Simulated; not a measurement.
# Ru2Sb4, HSE06: a self-consistent calculation at fixed positions

Program: an electronic-structure code (development build), plane waves with its own PAW datasets. The cell is a known structure type with other elements put in, at an estimated volume. It was generated, and needn't be a real material.

## Input

Lengths are in Å, energies in eV and positions fractional. Keys for the starting density, mixing and convergence are left out.

```yaml
crystal:
  lattice:
    - [5.763145, 0.0, 0.0]
    - [0.0, 6.635574, 0.0]
    - [0.0, 0.0, 3.233484]
  atoms:
    - { symbol: Ru, position: [0.0, 0.0, 0.0] }
    - { symbol: Ru, position: [0.5, 0.5, 0.5] }
    - { symbol: Sb, position: [0.1617, 0.3727, 0.0] }
    - { symbol: Sb, position: [0.8383, 0.6273, 0.0] }
    - { symbol: Sb, position: [0.6617, 0.1273, 0.5] }
    - { symbol: Sb, position: [0.3383, 0.8727, 0.5] }
kpoints:
  mp_grid: { grid: [2, 2, 4], shift: [0, 0, 0] }
magnetization:
  spin_polarized: false
scf:
  occupations: { method: fermi_dirac, width: 0.0942 }
hamiltonian:
  pseudopotentials: { kind: paw }
  xc: hse06
basis:
  ecutwfc: 420
```

## Result

The hybrid ran on the mesh above. Its free energy and density were then corrected to a 3×3×6 mesh, by adding the change that a PBE run showed between the two meshes.

- Free energy: -37716.9894 eV per cell, -6286.1649 eV per atom (its zero depends on the PAW datasets)
- Valence electrons: 92
- k-points at the start of the run: 12
- Spin: not polarised

Electrons near each atom are the smooth valence density's integral over a sphere (radii in Å: Ru 1.40, Sb 1.40). The spheres may overlap, only waves up to 11 Å⁻¹ are summed, and the values aren't ionic charges.

| Atom | Electrons |
|---|---|
| Ru 1 | 15.29 |
| Ru 2 | 15.29 |
| Sb 3 | 13.35 |
| Sb 4 | 13.35 |
| Sb 5 | 13.35 |
| Sb 6 | 13.35 |

Long-wave Fourier components of the smooth valence density, as its integral over the cell times exp(-iG·r), in electrons:

| h k l | d, Å | Re | Im |
|---|---|---|---|
| 1 1 0 | 4.351 | 8.43 | 0.00 |
| 1 -1 0 | 4.351 | 8.43 | 0.00 |
| 0 2 0 | 3.318 | 19.8 | 0.00 |
| 0 1 1 | 2.907 | -5.30 | 0.00 |
| 0 1 -1 | 2.907 | -5.30 | 0.00 |
| 2 0 0 | 2.882 | 3.29 | 0.00 |
| 1 2 0 | 2.875 | 28.9 | 0.00 |
| 1 -2 0 | 2.875 | -28.9 | 0.00 |
| 1 0 1 | 2.820 | 36.2 | 0.00 |
| 1 0 -1 | 2.820 | 36.2 | 0.00 |
| 2 1 0 | 2.643 | -20.4 | 0.00 |
| 2 -1 0 | 2.643 | 20.4 | 0.00 |
| 1 1 1 | 2.595 | -19.0 | 0.00 |
| 1 1 -1 | 2.595 | -19.0 | 0.00 |

This state isn't known to be the ground state.
